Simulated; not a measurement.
# Ti2Si4, a composed functional: a self-consistent calculation at fixed positions

Program: an electronic-structure code (development build), plane waves with its own PAW datasets. The cell is a known structure type with other elements put in, then strained and with its atoms displaced. It was generated, and needn't be a real material.

## Input

Lengths are in Å, energies in eV and positions fractional. Keys for the starting density, mixing and convergence are left out.

```yaml
crystal:
  lattice:
    - [0.027144, 2.441756, 4.176199]
    - [0.015753, -2.460209, 4.187]
    - [4.396764, 2.46102, 0.016722]
  atoms:
    - { symbol: Ti, position: [0.967068, 0.041103, 0.003441] }
    - { symbol: Ti, position: [0.219405, 0.274674, 0.525078] }
    - { symbol: Si, position: [0.649484, 0.349789, 0.679452] }
    - { symbol: Si, position: [0.338473, 0.702011, 0.356273] }
    - { symbol: Si, position: [0.58557, 0.937141, 0.855904] }
    - { symbol: Si, position: [0.920372, 0.572468, 0.166056] }
kpoints:
  mp_grid: { grid: [5, 5, 4], shift: [0.5, 0.0, 0.0] }
magnetization:
  spin_polarized: false
scf:
  occupations: { method: fermi_dirac }
  lower_state_search: "off"
hamiltonian:
  pseudopotentials: { kind: paw }
  xc: { exchange: rpw86, correlation: lyp }
basis:
  ecutwfc: 420
```

## Result

- Free energy: -7637.3098 eV per cell, -1272.8850 eV per atom (its zero depends on the PAW datasets)
- Energy extrapolated to zero smearing: -7637.2751 eV per cell
- Valence electrons: 40
- k-points at the start of the run: 51
- Spin: not polarised

Electrons near each atom are the smooth valence density's integral over a sphere (radii in Å: Ti 1.40, Si 1.40). The spheres may overlap, only waves up to 11 Å⁻¹ are summed, and the values aren't ionic charges.

| Atom | Electrons |
|---|---|
| Ti 1 | 11.20 |
| Ti 2 | 11.17 |
| Si 3 | 3.53 |
| Si 4 | 3.53 |
| Si 5 | 3.55 |
| Si 6 | 3.54 |

Long-wave Fourier components of the smooth valence density, as its integral over the cell times exp(-iG·r), in electrons:

| h k l | d, Å | Re | Im |
|---|---|---|---|
| 0 0 1 | 4.391 | 0.28 | 1.37 |
| 1 1 0 | 4.181 | -0.05 | -1.14 |
| 0 1 0 | 3.818 | 5.49 | -9.06 |
| 1 0 1 | 3.818 | 6.60 | 8.84 |
| 0 1 -1 | 3.814 | 6.56 | 4.80 |
| 1 0 0 | 3.791 | 8.15 | -4.96 |
| 1 1 1 | 3.044 | 11.8 | -0.88 |
| 1 1 -1 | 3.013 | 12.6 | 1.22 |
| 1 -1 1 | 2.451 | -0.50 | 1.65 |
| 1 0 2 | 2.416 | 6.03 | -6.16 |
| 0 1 1 | 2.410 | 8.67 | 4.75 |
| 0 1 -2 | 2.407 | 7.97 | -8.18 |
| 1 0 -1 | 2.395 | 4.67 | 8.06 |
| 1 2 0 | 2.344 | 5.89 | 3.79 |

This state isn't known to be the ground state.
